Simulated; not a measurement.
# KF6RhRb2, a composed functional: a self-consistent calculation at fixed positions

Program: an electronic-structure code (development build), plane waves with its own PAW datasets. The cell is strained, with displaced atoms. It was generated, and needn't be a real material.

## Input

Lengths are in Å, energies in eV and positions fractional. Keys for the starting density, mixing and convergence are left out.

```yaml
crystal:
  lattice:
    - [0.01464, 4.503641, 4.60977]
    - [4.590668, 0.010843, 4.613566]
    - [4.583612, 4.500381, 0.017899]
  atoms:
    - { symbol: K, position: [0.483317, 0.519466, 0.48611] }
    - { symbol: F, position: [0.803647, 0.208567, 0.210927] }
    - { symbol: F, position: [0.235504, 0.731683, 0.241097] }
    - { symbol: F, position: [0.227559, 0.793501, 0.768197] }
    - { symbol: F, position: [0.775063, 0.224988, 0.743526] }
    - { symbol: F, position: [0.223539, 0.237274, 0.785673] }
    - { symbol: F, position: [0.748315, 0.751202, 0.231233] }
    - { symbol: Rh, position: [0.000675, 0.986812, 0.981699] }
    - { symbol: Rb, position: [0.257366, 0.237722, 0.293906] }
    - { symbol: Rb, position: [0.765381, 0.761081, 0.722787] }
kpoints:
  mp_grid: { grid: [4, 4, 4], shift: [0.5, 0.0, 0.0] }
magnetization:
  spin_polarized: false
scf:
  occupations: { method: fermi_dirac }
  lower_state_search: "off"
hamiltonian:
  pseudopotentials: { kind: paw }
  xc:
    exchange: { pbe: { weight: 1.0, kappa: 0.953, mu: 0.2288 } }
    correlation: lyp
basis:
  ecutwfc: 420
```

## Result

- Free energy: -19373.0665 eV per cell, -1937.3066 eV per atom (its zero depends on the PAW datasets)
- Energy extrapolated to zero smearing: -19373.0601 eV per cell
- Valence electrons: 86
- k-points at the start of the run: 32
- Spin: not polarised

Electrons near each atom are the smooth valence density's integral over a sphere (radii in Å: K 1.40, F 0.96, Rh 1.40, Rb 1.40). The spheres may overlap, only waves up to 11 Å⁻¹ are summed, and the values aren't ionic charges.

| Atom | Electrons |
|---|---|
| K 1 | 8.01 |
| F 2 | 6.66 |
| F 3 | 6.66 |
| F 4 | 6.74 |
| F 5 | 6.65 |
| F 6 | 6.63 |
| F 7 | 6.64 |
| Rh 8 | 16.10 |
| Rb 9 | 7.43 |
| Rb 10 | 7.42 |

Long-wave Fourier components of the smooth valence density, as its integral over the cell times exp(-iG·r), in electrons:

| h k l | d, Å | Re | Im |
|---|---|---|---|
| 1 1 1 | 5.281 | 11.9 | 2.02 |
| 0 1 0 | 5.264 | 12.2 | 2.03 |
| 1 0 0 | 5.259 | 13.1 | -1.06 |
| 0 0 1 | 5.254 | 8.66 | 1.11 |
| 1 1 0 | 4.603 | 20.7 | 0.16 |
| 0 1 1 | 4.580 | 21.6 | 4.43 |
| 1 0 1 | 4.497 | 20.8 | 4.05 |
| 1 2 1 | 3.254 | 14.6 | 4.17 |
| 1 0 -1 | 3.239 | 15.3 | -2.15 |
| 2 1 1 | 3.221 | 14.1 | -3.38 |
| 0 1 -1 | 3.211 | 13.8 | -3.80 |
| 1 1 2 | 3.211 | 13.7 | 0.39 |
| 1 -1 0 | 3.206 | 15.5 | 3.00 |
| 2 2 1 | 2.775 | 8.45 | 2.51 |

This state isn't known to be the ground state.
